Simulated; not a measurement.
# NdRh3, a composed functional: a self-consistent calculation at fixed positions

Program: an electronic-structure code (development build), plane waves with its own PAW datasets. The cell is a known structure type with other elements put in, then strained and with its atoms displaced. It was generated, and needn't be a real material.

## Input

Lengths are in Å, energies in eV and positions fractional. Keys for the starting density, mixing and convergence are left out.

```yaml
crystal:
  lattice:
    - [4.062345, -0.035635, -0.134913]
    - [-0.035635, 4.216624, 0.070849]
    - [-0.134913, 0.070849, 4.325997]
  atoms:
    - { symbol: Nd, position: [0.987711, 0.981527, 0.012366] }
    - { symbol: Rh, position: [0.992753, 0.521197, 0.474216] }
    - { symbol: Rh, position: [0.500267, 0.015563, 0.494144] }
    - { symbol: Rh, position: [0.490012, 0.512467, 0.957222] }
kpoints:
  mp_grid: { grid: [5, 4, 4], shift: [0.5, 0.0, 0.0] }
magnetization:
  spin_polarized: false
scf:
  occupations: { method: cold, width: 0.0601 }
  lower_state_search: "off"
hamiltonian:
  pseudopotentials: { kind: paw }
  xc: { exchange: { slater: 0.24, pbe: 0.76 }, correlation: lyp }
basis:
  ecutwfc: 420
```

## Result

- Free energy: -26337.5749 eV per cell, -6584.3937 eV per atom (its zero depends on the PAW datasets)
- Energy extrapolated to zero smearing: -26337.5729 eV per cell
- Valence electrons: 65
- k-points at the start of the run: 42
- Spin: not polarised

Electrons near each atom are the smooth valence density's integral over a sphere (radii in Å: Nd 1.40, Rh 1.40). The spheres may overlap, only waves up to 11 Å⁻¹ are summed, and the values aren't ionic charges.

| Atom | Electrons |
|---|---|
| Nd 1 | 11.72 |
| Rh 2 | 16.11 |
| Rh 3 | 16.11 |
| Rh 4 | 16.13 |

Long-wave Fourier components of the smooth valence density, as the integral over the cell of the density times exp(-iG·r), in electrons:

| h k l | d, Å | Re | Im |
|---|---|---|---|
| 0 0 1 | 4.317 | -4.42 | 0.16 |
| 0 1 0 | 4.215 | -4.08 | 2.60 |
| 1 0 0 | 4.056 | -4.17 | 0.49 |
| 0 1 1 | 3.066 | -3.99 | -0.82 |
| 1 0 -1 | 3.055 | -3.99 | 4.12 |
| 0 1 -1 | 2.968 | -4.05 | 3.20 |
| 1 -1 0 | 2.946 | -4.08 | -1.66 |
| 1 1 0 | 2.900 | -4.20 | 3.00 |
| 1 0 1 | 2.866 | -3.40 | -5.13 |
| 1 -1 -1 | 2.515 | 31.9 | -0.27 |
| 1 1 -1 | 2.434 | 29.8 | -4.50 |
| 1 1 1 | 2.381 | 29.5 | 2.73 |
| 1 -1 1 | 2.359 | 28.2 | 6.72 |
| 0 0 2 | 2.159 | 24.5 | 6.19 |

This state isn't known to be the ground state. Spin polarisation was switched off, and a magnetic state may lie much lower.
